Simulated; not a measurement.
# Y2Ge4Al4, PBE: a self-consistent calculation at fixed positions

Program: an electronic-structure code (development build), plane waves with its own PAW datasets. The cell is strained, with displaced atoms. It was generated, and needn't be a real material.

## Input

Lengths are in Å, energies in eV and positions fractional. Keys for the starting density, mixing and convergence are left out.

```yaml
crystal:
  lattice:
    - [6.461057, 3.868073, 0.166157]
    - [-2.144839, 3.85275, -0.029202]
    - [4.458561, 0.043786, 6.942387]
  atoms:
    - { symbol: "Y", position: [0.010087, 0.025891, 0.996935] }
    - { symbol: "Y", position: [0.500339, 0.479662, 0.998703] }
    - { symbol: Ge, position: [0.031689, 0.632511, 0.256823] }
    - { symbol: Ge, position: [0.52866, 0.104569, 0.262284] }
    - { symbol: Ge, position: [0.457398, 0.899044, 0.746682] }
    - { symbol: Ge, position: [0.967057, 0.36679, 0.737805] }
    - { symbol: Al, position: [0.375476, 0.307169, 0.631629] }
    - { symbol: Al, position: [0.836733, 0.833481, 0.649256] }
    - { symbol: Al, position: [0.160592, 0.188812, 0.348932] }
    - { symbol: Al, position: [0.657535, 0.652806, 0.360038] }
kpoints:
  mp_grid: { grid: [3, 4, 3], shift: [0.0, 0.0, 0.0] }
magnetization:
  spin_polarized: false
scf:
  occupations: { method: fermi_dirac, width: 0.0294 }
  lower_state_search: "off"
hamiltonian:
  pseudopotentials: { kind: paw }
  xc: pbe
basis:
  ecutwfc: 420
```

## Result

- Free energy: -27030.9400 eV per cell, -2703.0940 eV per atom (its zero depends on the PAW datasets)
- Energy extrapolated to zero smearing: -27030.9365 eV per cell
- Valence electrons: 90
- k-points at the start of the run: 19
- Spin: not polarised

Electrons near each atom are the smooth valence density's integral over a sphere (radii in Å: Y 1.40, Ge 1.40, Al 1.40). The spheres may overlap, only waves up to 11 Å⁻¹ are summed, and the values aren't ionic charges.

| Atom | Electrons |
|---|---|
| Y 1 | 8.79 |
| Y 2 | 8.81 |
| Ge 3 | 13.10 |
| Ge 4 | 13.10 |
| Ge 5 | 13.17 |
| Ge 6 | 13.02 |
| Al 7 | 2.03 |
| Al 8 | 2.00 |
| Al 9 | 2.02 |
| Al 10 | 2.02 |

Long-wave Fourier components of the smooth valence density, as its integral over the cell times exp(-iG·r), in electrons:

| h k l | d, Å | Re | Im |
|---|---|---|---|
| 0 0 1 | 6.839 | 10.1 | 0.17 |
| 1 0 1 | 6.718 | 0.23 | -0.88 |
| 1 0 0 | 6.470 | -0.29 | -1.26 |
| 0 1 -1 | 4.213 | -2.96 | -1.91 |
| 0 1 0 | 4.177 | 2.80 | -2.56 |
| 1 0 2 | 3.979 | -0.05 | -1.25 |
| 1 1 0 | 3.856 | -14.3 | -1.16 |
| 1 0 -1 | 3.824 | -0.24 | -0.72 |
| 2 0 1 | 3.760 | -9.29 | -1.36 |
| 1 -1 1 | 3.751 | -8.70 | -0.35 |
| 0 0 2 | 3.420 | -30.2 | 0.79 |
| 1 1 1 | 3.374 | 45.3 | 0.07 |
| 2 0 2 | 3.359 | -21.0 | -1.95 |
| 1 1 -1 | 3.345 | -17.9 | -1.58 |

This state isn't known to be the ground state.
